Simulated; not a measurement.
# Ge4Pt4Se4, r2SCAN with spin-orbit coupling: a self-consistent calculation at fixed positions

Program: an electronic-structure code (development build), plane waves with its own PAW datasets. The cell is strained, with displaced atoms. It was generated, and needn't be a real material.

## Input

Lengths are in Å, energies in eV and positions fractional. Keys for the starting density, mixing and convergence are left out.

```yaml
crystal:
  lattice:
    - [6.302976, -0.063328, 0.112307]
    - [-0.063928, 5.942666, -0.108496]
    - [0.111877, -0.107067, 5.912624]
  atoms:
    - { symbol: Ge, position: [0.362456, 0.15751, 0.62328] }
    - { symbol: Ge, position: [0.62836, 0.834323, 0.110735] }
    - { symbol: Ge, position: [0.108532, 0.129271, 0.110937] }
    - { symbol: Ge, position: [0.896732, 0.868323, 0.605153] }
    - { symbol: Pt, position: [0.017957, 0.764949, 0.967851] }
    - { symbol: Pt, position: [0.995098, 0.281814, 0.499336] }
    - { symbol: Pt, position: [0.485036, 0.712175, 0.470055] }
    - { symbol: Pt, position: [0.494695, 0.285146, 0.997014] }
    - { symbol: Se, position: [0.586008, 0.390868, 0.360334] }
    - { symbol: Se, position: [0.388503, 0.633531, 0.909618] }
    - { symbol: Se, position: [0.903346, 0.371444, 0.864556] }
    - { symbol: Se, position: [0.114019, 0.605652, 0.375676] }
kpoints:
  mp_grid: { grid: [3, 3, 3], shift: [0.5, 0.5, 0.0] }
magnetization:
  noncollinear: true
  spin_orbit: true
scf:
  occupations: { method: fermi_dirac, width: 0.0262 }
hamiltonian:
  pseudopotentials: { kind: paw_fr }
  xc: r2scan
basis:
  ecutwfc: 500
```

## Result

- Free energy: -89149.2350 eV per cell, -7429.1029 eV per atom (its zero depends on the PAW datasets)
- Energy extrapolated to zero smearing: -89149.2349 eV per cell
- Valence electrons: 192
- k-points at the start of the run: 14
- Spin: spinor wavefunctions, with every site's spin moment under 0.01 μB

Electrons near each atom are the smooth valence density's integral over a sphere (radii in Å: Ge 1.40, Pt 1.40, Se 1.40). The spheres may overlap, only waves up to 11 Å⁻¹ are summed, and the values aren't ionic charges.

| Atom | Electrons |
|---|---|
| Ge 1 | 12.92 |
| Ge 2 | 13.10 |
| Ge 3 | 13.10 |
| Ge 4 | 12.96 |
| Pt 5 | 17.25 |
| Pt 6 | 17.48 |
| Pt 7 | 17.39 |
| Pt 8 | 17.29 |
| Se 9 | 15.85 |
| Se 10 | 15.52 |
| Se 11 | 15.40 |
| Se 12 | 15.55 |

Long-wave Fourier components of the smooth valence density, as the integral over the cell of the density times exp(-iG·r), in electrons:

| h k l | d, Å | Re | Im |
|---|---|---|---|
| 1 0 0 | 6.299 | 2.17 | -7.25 |
| 0 1 0 | 5.939 | -20.1 | 0.67 |
| 0 0 1 | 5.907 | 2.50 | -1.79 |
| 1 0 1 | 4.389 | -2.34 | 9.26 |
| 1 -1 0 | 4.364 | 9.95 | 3.43 |
| 1 1 0 | 4.279 | 8.38 | -0.81 |
| 0 1 -1 | 4.265 | 0.94 | -1.48 |
| 1 0 -1 | 4.233 | -3.57 | -9.08 |
| 0 1 1 | 4.115 | 7.99 | 7.81 |
| 1 -1 1 | 3.600 | 6.76 | -16.5 |
| 1 1 -1 | 3.467 | 6.30 | 13.2 |
| 1 1 1 | 3.463 | 3.90 | 6.55 |
| 1 -1 -1 | 3.427 | -1.85 | -8.23 |
| 2 0 0 | 3.149 | 60.2 | 1.34 |

This state isn't known to be the ground state.
